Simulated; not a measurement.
# Pd6B3, a composed functional: a self-consistent calculation at fixed positions

Program: an electronic-structure code (development build), plane waves with its own PAW datasets. The cell is a known structure type with other elements put in, then strained and with its atoms displaced. It was generated, and needn't be a real material.

## Input

Lengths are in Å, energies in eV and positions fractional. Keys for the starting density, mixing and convergence are left out.

```yaml
crystal:
  lattice:
    - [2.799289, 5.198363, -0.069539]
    - [-2.887775, 5.24945, -0.051021]
    - [-0.009787, -0.036785, 3.246504]
  atoms:
    - { symbol: Pd, position: [0.256425, 0.735631, 0.946767] }
    - { symbol: Pd, position: [0.756208, 0.999983, 0.97704] }
    - { symbol: Pd, position: [0.029782, 0.27364, 0.972574] }
    - { symbol: Pd, position: [0.583711, 0.42628, 0.45904] }
    - { symbol: Pd, position: [0.385116, 0.999746, 0.523226] }
    - { symbol: Pd, position: [0.006604, 0.584109, 0.491674] }
    - { symbol: B, position: [0.320758, 0.316507, 0.97645] }
    - { symbol: B, position: [0.687236, 0.6478, 0.973026] }
    - { symbol: B, position: [0.996459, 0.036395, 0.486533] }
kpoints:
  mp_grid: { grid: [4, 4, 6], shift: [0.5, 0.0, 0.0] }
magnetization:
  spin_polarized: false
scf:
  occupations: { method: gaussian, width: 0.0772 }
  lower_state_search: "off"
hamiltonian:
  pseudopotentials: { kind: paw }
  xc:
    exchange: { pbe: { weight: 1.0, kappa: 0.806, mu: 0.1815 } }
    correlation: pbesol
basis:
  ecutwfc: 420
```

## Result

- Free energy: -42177.7640 eV per cell, -4686.4182 eV per atom (its zero depends on the PAW datasets)
- Energy extrapolated to zero smearing: -42177.7580 eV per cell
- Valence electrons: 117
- k-points at the start of the run: 48
- Spin: not polarised

Electrons near each atom are the smooth valence density's integral over a sphere (radii in Å: Pd 1.40, B 1.15). The spheres may overlap, only waves up to 11 Å⁻¹ are summed, and the values aren't ionic charges.

| Atom | Electrons |
|---|---|
| Pd 1 | 18.04 |
| Pd 2 | 17.82 |
| Pd 3 | 18.47 |
| Pd 4 | 17.73 |
| Pd 5 | 17.88 |
| Pd 6 | 17.87 |
| B 7 | 3.16 |
| B 8 | 2.85 |
| B 9 | 3.03 |

Long-wave Fourier components of the smooth valence density, as its integral over the cell times exp(-iG·r), in electrons:

| h k l | d, Å | Re | Im |
|---|---|---|---|
| 1 1 0 | 5.222 | 1.36 | -1.91 |
| 0 1 0 | 5.031 | -0.02 | 0.26 |
| 1 0 0 | 4.958 | 5.93 | -5.77 |
| 0 0 1 | 3.246 | 0.94 | 6.32 |
| 1 2 0 | 2.993 | -21.7 | 5.95 |
| 2 1 0 | 2.946 | -30.8 | 3.79 |
| 1 -1 0 | 2.843 | -18.7 | 1.75 |
| 1 1 -1 | 2.785 | 10.2 | 4.05 |
| 1 0 -1 | 2.736 | 9.88 | -1.38 |
| 0 1 -1 | 2.734 | 16.5 | -6.19 |
| 1 1 1 | 2.729 | 12.5 | 2.43 |
| 0 1 1 | 2.721 | 11.2 | 4.18 |
| 1 0 1 | 2.695 | 19.1 | 2.82 |
| 2 2 0 | 2.611 | 8.05 | 7.27 |

This state isn't known to be the ground state.
